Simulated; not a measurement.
# PtCu3, a composed functional: a self-consistent calculation at fixed positions

Program: an electronic-structure code (development build), plane waves with its own PAW datasets. The cell is disordered. It was generated, and needn't be a real material.

## Input

Lengths are in Å, energies in eV and positions fractional. Keys for the starting density, mixing and convergence are left out.

```yaml
crystal:
  lattice:
    - [4.220705, -0.825934, 0.394197]
    - [0.405573, 3.630244, -0.031742]
    - [0.688188, 0.675746, 3.666673]
  atoms:
    - { symbol: Pt, position: [0.248687, 0.864548, 0.84255] }
    - { symbol: Cu, position: [0.737679, 0.117627, 0.990629] }
    - { symbol: Cu, position: [0.379369, 0.450011, 0.364207] }
    - { symbol: Cu, position: [0.871399, 0.682201, 0.489019] }
kpoints:
  mp_grid: { grid: [4, 5, 5], shift: [0.0, 0.0, 0.0] }
magnetization:
  spin_polarized: false
scf:
  occupations: { method: gaussian, width: 0.0798 }
  lower_state_search: "off"
hamiltonian:
  pseudopotentials: { kind: paw }
  xc: { exchange: pbe, correlation: pbe }
basis:
  ecutwfc: 420
```

## Result

- Free energy: -32397.4120 eV per cell, -8099.3530 eV per atom (its zero depends on the PAW datasets)
- Energy extrapolated to zero smearing: -32397.4093 eV per cell
- Valence electrons: 75
- k-points at the start of the run: 51
- Spin: not polarised

Electrons near each atom are the smooth valence density's integral over a sphere (radii in Å: Pt 1.40, Cu 1.40). The spheres may overlap, only waves up to 11 Å⁻¹ are summed, and the values aren't ionic charges.

| Atom | Electrons |
|---|---|
| Pt 1 | 17.15 |
| Cu 2 | 18.76 |
| Cu 3 | 18.83 |
| Cu 4 | 18.77 |

Long-wave Fourier components of the smooth valence density, as its integral over the cell times exp(-iG·r), in electrons:

| h k l | d, Å | Re | Im |
|---|---|---|---|
| 1 0 0 | 4.165 | -1.73 | 3.18 |
| 0 0 1 | 3.603 | -3.37 | -1.44 |
| 0 1 0 | 3.556 | -1.52 | 8.25 |
| 1 0 1 | 3.146 | -2.60 | 12.0 |
| 1 -1 0 | 2.900 | 0.01 | -4.32 |
| 0 1 1 | 2.855 | 20.6 | 1.58 |
| 1 1 0 | 2.543 | 8.87 | 20.8 |
| 1 1 1 | 2.466 | 33.0 | -2.58 |
| 1 0 -1 | 2.437 | -4.06 | -1.77 |
| 0 1 -1 | 2.296 | 31.7 | -28.3 |
| 1 -1 1 | 2.260 | -17.1 | -0.48 |
| 1 -1 -1 | 2.258 | -31.2 | 27.7 |
| 2 0 0 | 2.082 | -18.3 | 21.5 |
| 2 0 1 | 2.040 | -5.24 | -27.6 |

This state isn't known to be the ground state.
